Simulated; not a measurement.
# Gd2Ru4Si2C2, PBE: a self-consistent calculation at fixed positions

Program: an electronic-structure code (development build), plane waves with its own PAW datasets. The cell is strained, with displaced atoms. It was generated, and needn't be a real material.

## Input

Lengths are in Å, energies in eV and positions fractional. Keys for the starting density, mixing and convergence are left out.

```yaml
crystal:
  lattice:
    - [3.791899, 0.042365, 0.10085]
    - [1.83473, -5.70167, 0.129429]
    - [-0.188455, 0.102165, -7.070324]
  atoms:
    - { symbol: Gd, position: [0.060382, 0.897819, 0.743572] }
    - { symbol: Gd, position: [0.964105, 0.086105, 0.25078] }
    - { symbol: Ru, position: [0.668481, 0.675632, 0.443964] }
    - { symbol: Ru, position: [0.346872, 0.311979, 0.943649] }
    - { symbol: Ru, position: [0.341665, 0.327852, 0.550399] }
    - { symbol: Ru, position: [0.681233, 0.66879, 0.056414] }
    - { symbol: Si, position: [0.76958, 0.466663, 0.756159] }
    - { symbol: Si, position: [0.225298, 0.529759, 0.247717] }
    - { symbol: C, position: [0.501898, 0.001845, 0.002569] }
    - { symbol: C, position: [0.501068, 0.998329, 0.491569] }
kpoints:
  mp_grid: { grid: [5, 3, 3], shift: [0.0, 0.0, 0.0] }
magnetization:
  spin_polarized: false
scf:
  occupations: { method: fermi_dirac }
  lower_state_search: "off"
hamiltonian:
  pseudopotentials: { kind: paw }
  xc: pbe
basis:
  ecutwfc: 420
```

## Result

- Free energy: -43943.9707 eV per cell, -4394.3971 eV per atom (its zero depends on the PAW datasets)
- Energy extrapolated to zero smearing: -43943.1020 eV per cell
- Valence electrons: 116
- k-points at the start of the run: 23
- Spin: not polarised

Electrons near each atom are the smooth valence density's integral over a sphere (radii in Å: Gd 1.40, Ru 1.40, Si 1.40, C 1.06). The spheres may overlap, only waves up to 11 Å⁻¹ are summed, and the values aren't ionic charges.

| Atom | Electrons |
|---|---|
| Gd 1 | 15.87 |
| Gd 2 | 15.90 |
| Ru 3 | 15.56 |
| Ru 4 | 15.60 |
| Ru 5 | 15.49 |
| Ru 6 | 15.51 |
| Si 7 | 3.87 |
| Si 8 | 3.91 |
| C 9 | 3.99 |
| C 10 | 3.99 |

Long-wave Fourier components of the smooth valence density, as the integral over the cell of the density times exp(-iG·r), in electrons:

| h k l | d, Å | Re | Im |
|---|---|---|---|
| 0 0 1 | 7.061 | -0.74 | -0.76 |
| 0 1 0 | 5.720 | 1.73 | 0.62 |
| 0 1 -1 | 4.509 | -0.79 | -0.58 |
| 0 1 1 | 4.383 | 0.92 | -1.37 |
| 1 0 0 | 3.620 | -4.66 | -0.36 |
| 1 1 0 | 3.571 | -6.38 | 0.29 |
| 0 0 2 | 3.530 | 12.4 | 0.03 |
| 1 0 -1 | 3.278 | -16.0 | 1.82 |
| 1 1 -1 | 3.266 | 14.1 | -1.32 |
| 1 0 1 | 3.168 | 15.8 | -0.10 |
| 1 1 1 | 3.112 | -16.2 | 0.68 |
| 0 1 -2 | 3.044 | -25.5 | -1.65 |
| 0 1 2 | 2.966 | -22.5 | -1.43 |
| 0 2 0 | 2.860 | -8.47 | -0.38 |

This state isn't known to be the ground state. Spin polarisation was switched off, and a magnetic state may lie much lower.
